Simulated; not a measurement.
# H2La4S3, PBE with spin-orbit coupling: a self-consistent calculation at fixed positions

Program: an electronic-structure code (development build), plane waves with its own PAW datasets. The cell is a known structure type with other elements put in, then strained and with its atoms displaced. It was generated, and needn't be a real material.

## Input

Lengths are in Å, energies in eV and positions fractional. Keys for the starting density, mixing and convergence are left out.

```yaml
crystal:
  lattice:
    - [0.003589, 3.873229, -0.008997]
    - [6.789002, -1.930574, -0.020534]
    - [0.197403, 1.954689, -8.003785]
  atoms:
    - { symbol: H, position: [0.298711, 0.941076, 0.35121] }
    - { symbol: H, position: [0.737541, 0.089593, 0.661053] }
    - { symbol: La, position: [0.307076, 0.723536, 0.151263] }
    - { symbol: La, position: [0.640185, 0.236787, 0.85787] }
    - { symbol: S, position: [0.367209, 0.538946, 0.784926] }
    - { symbol: S, position: [0.585157, 0.43334, 0.230059] }
    - { symbol: S, position: [0.936019, 0.04599, 0.984065] }
    - { symbol: La, position: [0.149462, 0.892806, 0.661122] }
    - { symbol: La, position: [0.964466, 0.122172, 0.357309] }
kpoints:
  mp_grid: { grid: [5, 3, 3], shift: [0.5, 0.5, 0.0] }
magnetization:
  noncollinear: true
  spin_orbit: true
scf:
  occupations: { method: fermi_dirac }
hamiltonian:
  pseudopotentials: { kind: paw_fr }
  xc: pbe
basis:
  ecutwfc: 420
```

## Result

- Free energy: -27768.9633 eV per cell, -3085.4404 eV per atom (its zero depends on the PAW datasets)
- Energy extrapolated to zero smearing: -27768.8652 eV per cell
- Valence electrons: 64
- k-points at the start of the run: 23
- Spin: spinor wavefunctions, with every site's spin moment under 0.01 μB

Electrons near each atom are the smooth valence density's integral over a sphere (radii in Å: H 0.66, La 1.40, S 1.32). The spheres may overlap, only waves up to 11 Å⁻¹ are summed, and the values aren't ionic charges.

| Atom | Electrons |
|---|---|
| H 1 | 0.73 |
| H 2 | 0.76 |
| La 3 | 8.24 |
| La 4 | 8.56 |
| S 5 | 5.30 |
| S 6 | 5.38 |
| S 7 | 5.65 |
| La 8 | 8.29 |
| La 9 | 8.31 |

Long-wave Fourier components of the smooth valence density, as its integral over the cell times exp(-iG·r), in electrons:

| h k l | d, Å | Re | Im |
|---|---|---|---|
| 0 0 1 | 7.998 | 6.64 | 0.86 |
| 0 1 0 | 6.788 | 9.26 | -3.26 |
| 0 1 1 | 5.249 | -3.17 | 1.58 |
| 0 1 -1 | 5.105 | -6.48 | -3.33 |
| 0 0 2 | 3.999 | -11.3 | 2.29 |
| 1 0 1 | 3.639 | -5.37 | 0.87 |
| 1 -1 0 | 3.629 | -0.73 | 1.18 |
| 1 -1 1 | 3.623 | 1.85 | -0.03 |
| 1 0 0 | 3.619 | 0.35 | -3.28 |
| 0 1 2 | 3.489 | 20.9 | -0.04 |
| 0 1 -2 | 3.404 | -8.21 | -2.73 |
| 0 2 0 | 3.394 | 0.67 | -3.60 |
| 0 2 1 | 3.156 | -5.89 | -1.02 |
| 0 2 -1 | 3.093 | -0.27 | -3.64 |

This state isn't known to be the ground state.
